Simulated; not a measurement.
# Hg4Cl8, RPBE: a self-consistent calculation at fixed positions

Program: an electronic-structure code (development build), plane waves with its own PAW datasets. The cell is a slab in vacuum. It was generated, and needn't be a real material.

## Input

Lengths are in Å, energies in eV and positions fractional. Keys for the starting density, mixing and convergence are left out.

```yaml
crystal:
  lattice:
    - [12.531477, 0.0, 0.0]
    - [0.176992, -7.18321, 0.0]
    - [0.0, 0.0, 19.85577773]
  atoms:
    - { symbol: Hg, position: [0.11757, 0.07357, 0.50327079] }
    - { symbol: Hg, position: [0.879413, 0.711925, 0.43231113] }
    - { symbol: Hg, position: [0.371028, 0.558646, 0.50418286] }
    - { symbol: Hg, position: [0.620382, 0.194363, 0.42808698] }
    - { symbol: Cl, position: [0.260116, 0.210272, 0.44153436] }
    - { symbol: Cl, position: [0.740377, 0.571634, 0.49344074] }
    - { symbol: Cl, position: [0.248239, 0.68448, 0.43757639] }
    - { symbol: Cl, position: [0.747995, 0.082077, 0.49989751] }
    - { symbol: Cl, position: [0.500736, 0.988553, 0.54232259] }
    - { symbol: Cl, position: [0.505458, 0.450768, 0.56507283] }
    - { symbol: Cl, position: [0.005604, 0.502189, 0.54995762] }
    - { symbol: Cl, position: [0.999141, 0.952387, 0.57191302] }
kpoints:
  mp_grid: { grid: [2, 3, 1], shift: [0.0, 0.0, 0.0] }
magnetization:
  spin_polarized: false
scf:
  occupations: { method: fermi_dirac }
  lower_state_search: "off"
hamiltonian:
  pseudopotentials: { kind: paw }
  xc: rpbe
efield:
  axis: 3
  dipole_correction: true
basis:
  ecutwfc: 420
```

## Result

- Free energy: -63980.2317 eV per cell, -5331.6860 eV per atom (its zero depends on the PAW datasets)
- Energy extrapolated to zero smearing: -63980.0355 eV per cell
- Valence electrons: 136
- k-points at the start of the run: 4
- Spin: not polarised

Electrons near each atom are the smooth valence density's integral over a sphere (radii in Å: Hg 1.40, Cl 1.28). The spheres may overlap, only waves up to 11 Å⁻¹ are summed, and the values aren't ionic charges.

| Atom | Electrons |
|---|---|
| Hg 1 | 18.60 |
| Hg 2 | 18.40 |
| Hg 3 | 18.76 |
| Hg 4 | 18.45 |
| Cl 5 | 6.17 |
| Cl 6 | 6.13 |
| Cl 7 | 6.30 |
| Cl 8 | 6.18 |
| Cl 9 | 6.01 |
| Cl 10 | 6.26 |
| Cl 11 | 6.01 |
| Cl 12 | 6.23 |

Long-wave Fourier components of the smooth valence density, as the integral over the cell of the density times exp(-iG·r), in electrons:

| h k l | d, Å | Re | Im |
|---|---|---|---|
| 0 0 1 | 19.856 | -128 | -11.3 |
| 1 0 0 | 12.528 | 0.09 | -0.51 |
| 1 0 1 | 10.595 | 6.78 | 2.97 |
| 1 0 -1 | 10.595 | -6.89 | 0.99 |
| 0 0 2 | 9.928 | 105 | 19.6 |
| 1 0 2 | 7.781 | -12.1 | -7.41 |
| 1 0 -2 | 7.781 | 12.1 | -4.45 |
| 0 1 0 | 7.183 | 0.02 | -1.15 |
| 0 1 1 | 6.755 | -0.09 | 0.62 |
| 0 1 -1 | 6.755 | 0.35 | 1.55 |
| 0 0 3 | 6.619 | -73.1 | -22.8 |
| 1 1 0 | 6.299 | 13.8 | 21.0 |
| 2 0 0 | 6.264 | 2.75 | -0.99 |
| 1 -1 0 | 6.166 | 15.7 | -14.2 |

This state isn't known to be the ground state.
